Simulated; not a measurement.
# Ti4Zr6Ga6, PBE: a self-consistent calculation at fixed positions

Program: an electronic-structure code (development build), plane waves with its own PAW datasets. The cell is strained, with displaced atoms. It was generated, and needn't be a real material.

## Input

Lengths are in Å, energies in eV and positions fractional. Keys for the starting density, mixing and convergence are left out.

```yaml
crystal:
  lattice:
    - [8.047954, 0.044651, -0.007324]
    - [-3.985308, 7.000423, 0.039457]
    - [-0.005094, 0.028747, 5.467936]
  atoms:
    - { symbol: Ti, position: [0.328484, 0.65372, 0.996918] }
    - { symbol: Ti, position: [0.66999, 0.329157, 0.500554] }
    - { symbol: Ti, position: [0.665226, 0.333049, 0.015467] }
    - { symbol: Ti, position: [0.326193, 0.665039, 0.511138] }
    - { symbol: Zr, position: [0.246957, 0.999695, 0.266937] }
    - { symbol: Zr, position: [0.233297, 0.236095, 0.761127] }
    - { symbol: Zr, position: [0.002171, 0.240859, 0.251333] }
    - { symbol: Zr, position: [0.759013, 0.993983, 0.748358] }
    - { symbol: Zr, position: [0.752941, 0.766758, 0.247621] }
    - { symbol: Zr, position: [0.015953, 0.772066, 0.747435] }
    - { symbol: Ga, position: [0.611653, 0.002994, 0.238793] }
    - { symbol: Ga, position: [0.596804, 0.598532, 0.753757] }
    - { symbol: Ga, position: [0.005312, 0.611763, 0.25366] }
    - { symbol: Ga, position: [0.401851, 0.004272, 0.750154] }
    - { symbol: Ga, position: [0.392806, 0.393486, 0.259061] }
    - { symbol: Ga, position: [0.012162, 0.402796, 0.744897] }
kpoints:
  mp_grid: { grid: [3, 3, 4], shift: [0.0, 0.5, 0.0] }
magnetization:
  spin_polarized: false
scf:
  occupations: { method: fermi_dirac }
  lower_state_search: "off"
hamiltonian:
  pseudopotentials: { kind: paw }
  xc: pbe
basis:
  ecutwfc: 420
```

## Result

- Free energy: -57807.7579 eV per cell, -3612.9849 eV per atom (its zero depends on the PAW datasets)
- Energy extrapolated to zero smearing: -57807.4692 eV per cell
- Valence electrons: 198
- k-points at the start of the run: 19
- Spin: not polarised

Electrons near each atom are the smooth valence density's integral over a sphere (radii in Å: Ti 1.40, Zr 1.40, Ga 1.40). The spheres may overlap, only waves up to 11 Å⁻¹ are summed, and the values aren't ionic charges.

| Atom | Electrons |
|---|---|
| Ti 1 | 10.82 |
| Ti 2 | 10.77 |
| Ti 3 | 10.77 |
| Ti 4 | 10.83 |
| Zr 5 | 9.94 |
| Zr 6 | 9.97 |
| Zr 7 | 9.95 |
| Zr 8 | 9.92 |
| Zr 9 | 9.95 |
| Zr 10 | 9.92 |
| Ga 11 | 12.35 |
| Ga 12 | 12.27 |
| Ga 13 | 12.29 |
| Ga 14 | 12.32 |
| Ga 15 | 12.30 |
| Ga 16 | 12.31 |

Long-wave Fourier components of the smooth valence density, as its integral over the cell times exp(-iG·r), in electrons:

| h k l | d, Å | Re | Im |
|---|---|---|---|
| 0 1 0 | 7.022 | -11.7 | -0.53 |
| 1 0 0 | 7.016 | -12.3 | -2.64 |
| 1 -1 0 | 6.949 | -12.5 | 2.05 |
| 0 0 1 | 5.468 | -0.76 | 0.02 |
| 0 1 1 | 4.336 | -1.62 | -0.51 |
| 1 0 1 | 4.320 | 1.56 | 1.28 |
| 1 -1 -1 | 4.311 | 2.47 | 1.24 |
| 1 0 -1 | 4.305 | -4.38 | 1.28 |
| 0 1 -1 | 4.293 | 1.32 | 0.19 |
| 1 -1 1 | 4.283 | 0.13 | 1.72 |
| 1 1 0 | 4.066 | -5.01 | 4.05 |
| 1 -2 0 | 4.027 | -5.15 | -1.47 |
| 2 -1 0 | 4.024 | -7.24 | 1.03 |
| 0 2 0 | 3.511 | 1.32 | -0.06 |

This state isn't known to be the ground state.
